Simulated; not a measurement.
# YGa4Ca2, PBE with spin-orbit coupling: a self-consistent calculation at fixed positions

Program: an electronic-structure code (development build), plane waves with its own PAW datasets. The cell is a known structure type with other elements put in, then strained and with its atoms displaced. It was generated, and needn't be a real material.

## Input

Lengths are in Å, energies in eV and positions fractional. Keys for the starting density, mixing and convergence are left out.

```yaml
crystal:
  lattice:
    - [-3.462019, 3.662257, 2.984109]
    - [3.515971, -3.623821, 3.003099]
    - [3.397949, 3.559751, -2.937066]
  atoms:
    - { symbol: "Y", position: [0.031413, 0.012414, 0.001835] }
    - { symbol: Ga, position: [0.322761, 0.3146, 0.627588] }
    - { symbol: Ga, position: [0.286498, 0.674637, 0.999199] }
    - { symbol: Ga, position: [0.715691, 0.712397, 0.402837] }
    - { symbol: Ga, position: [0.709452, 0.294515, 0.974977] }
    - { symbol: Ca, position: [0.756584, 0.247012, 0.488313] }
    - { symbol: Ca, position: [0.257523, 0.751427, 0.50922] }
kpoints:
  mp_grid: { grid: [4, 4, 4], shift: [0.0, 0.5, 0.0] }
magnetization:
  noncollinear: true
  spin_orbit: true
scf:
  occupations: { method: fermi_dirac }
hamiltonian:
  pseudopotentials: { kind: paw_fr }
  xc: pbe
basis:
  ecutwfc: 420
```

## Result

- Free energy: -22618.0328 eV per cell, -3231.1475 eV per atom (its zero depends on the PAW datasets)
- Energy extrapolated to zero smearing: -22617.9784 eV per cell
- Valence electrons: 83
- k-points at the start of the run: 32
- Spin: spinor wavefunctions, with every site's spin moment under 0.01 μB

Electrons near each atom are the smooth valence density's integral over a sphere (radii in Å: Y 1.40, Ga 1.40, Ca 1.40). The spheres may overlap, only waves up to 11 Å⁻¹ are summed, and the values aren't ionic charges.

| Atom | Electrons |
|---|---|
| Y 1 | 8.78 |
| Ga 2 | 12.05 |
| Ga 3 | 12.05 |
| Ga 4 | 11.98 |
| Ga 5 | 12.03 |
| Ca 6 | 8.66 |
| Ca 7 | 8.66 |

Long-wave Fourier components of the smooth valence density, as its integral over the cell times exp(-iG·r), in electrons:

| h k l | d, Å | Re | Im |
|---|---|---|---|
| 1 -1 0 | 5.040 | -3.45 | 0.54 |
| 0 0 1 | 4.948 | -2.24 | 3.25 |
| 1 0 0 | 4.638 | -4.98 | -0.70 |
| 0 1 -1 | 4.579 | -9.41 | -0.75 |
| 0 1 0 | 4.568 | -7.07 | -0.78 |
| 1 0 -1 | 4.484 | -4.95 | -0.91 |
| 1 -1 1 | 3.610 | -11.2 | 0.67 |
| 1 -1 -1 | 3.456 | -13.2 | 0.50 |
| 1 1 -1 | 2.993 | 29.8 | -2.34 |
| 2 -1 0 | 2.842 | 11.9 | -1.55 |
| 1 -2 1 | 2.835 | 12.9 | -1.48 |
| 1 0 1 | 2.830 | 14.8 | -4.80 |
| 1 -2 0 | 2.794 | 13.6 | -3.03 |
| 0 1 -2 | 2.783 | 10.1 | 1.96 |

This state isn't known to be the ground state.
